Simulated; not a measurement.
# Fe2Se8Lu4, PBE: a self-consistent calculation at fixed positions

Program: an electronic-structure code (development build), plane waves with its own PAW datasets. The cell is a known structure type with other elements put in, at an estimated volume. It was generated, and needn't be a real material.

## Input

Lengths are in Å, energies in eV and positions fractional. Keys for the starting density, mixing and convergence are left out.

```yaml
crystal:
  lattice:
    - [0.0, 5.692516, 5.692516]
    - [5.692516, 0.0, 5.692516]
    - [5.692516, 5.692516, 0.0]
  atoms:
    - { symbol: Fe, position: [0.0, 0.0, 0.0] }
    - { symbol: Fe, position: [0.25, 0.25, 0.25] }
    - { symbol: Se, position: [0.376, 0.376, 0.376] }
    - { symbol: Se, position: [0.378, 0.874, 0.874] }
    - { symbol: Se, position: [0.376, 0.376, 0.872] }
    - { symbol: Se, position: [0.874, 0.378, 0.874] }
    - { symbol: Se, position: [0.872, 0.376, 0.376] }
    - { symbol: Se, position: [0.874, 0.874, 0.874] }
    - { symbol: Se, position: [0.376, 0.872, 0.376] }
    - { symbol: Se, position: [0.874, 0.874, 0.378] }
    - { symbol: Lu, position: [0.625, 0.625, 0.625] }
    - { symbol: Lu, position: [0.125, 0.625, 0.625] }
    - { symbol: Lu, position: [0.625, 0.625, 0.125] }
    - { symbol: Lu, position: [0.625, 0.125, 0.625] }
kpoints:
  mp_grid: { grid: [3, 3, 3], shift: [0.0, 0.0, 0.0] }
magnetization:
  spin_polarized: false
scf:
  occupations: { method: cold, width: 0.0222 }
  lower_state_search: "off"
hamiltonian:
  pseudopotentials: { kind: paw }
  xc: pbe
basis:
  ecutwfc: 420
```

## Result

- Free energy: -111657.2810 eV per cell, -7975.5201 eV per atom (its zero depends on the PAW datasets)
- Energy extrapolated to zero smearing: -111657.2802 eV per cell
- Valence electrons: 260
- k-points at the start of the run: 4
- Spin: not polarised

Electrons near each atom are the smooth valence density's integral over a sphere (radii in Å: Fe 1.40, Se 1.40, Lu 1.40). The spheres may overlap, only waves up to 11 Å⁻¹ are summed, and the values aren't ionic charges.

| Atom | Electrons |
|---|---|
| Fe 1 | 15.35 |
| Fe 2 | 15.35 |
| Se 3 | 15.09 |
| Se 4 | 15.09 |
| Se 5 | 15.09 |
| Se 6 | 15.09 |
| Se 7 | 15.09 |
| Se 8 | 15.09 |
| Se 9 | 15.09 |
| Se 10 | 15.09 |
| Lu 11 | 22.74 |
| Lu 12 | 22.74 |
| Lu 13 | 22.74 |
| Lu 14 | 22.74 |

Long-wave Fourier components of the smooth valence density, as its integral over the cell times exp(-iG·r), in electrons:

| h k l | d, Å | Re | Im |
|---|---|---|---|
| 0 0 1 | 6.573 | -18.0 | 18.0 |
| 0 1 0 | 6.573 | -18.0 | 18.0 |
| 1 0 0 | 6.573 | -18.0 | 18.0 |
| 1 1 1 | 6.573 | -18.0 | -18.0 |
| 0 1 -1 | 4.025 | 25.9 | 0.00 |
| 1 0 -1 | 4.025 | 25.9 | 0.00 |
| 1 1 2 | 4.025 | 25.9 | 0.00 |
| 1 2 1 | 4.025 | 25.9 | 0.00 |
| 1 -1 0 | 4.025 | 25.9 | 0.00 |
| 2 1 1 | 4.025 | 25.9 | 0.00 |
| 0 1 2 | 3.433 | 38.0 | 38.0 |
| 0 2 1 | 3.433 | 38.0 | 38.0 |
| 1 0 2 | 3.433 | 38.0 | 38.0 |
| 1 1 -1 | 3.433 | 38.0 | -38.0 |

This state isn't known to be the ground state.
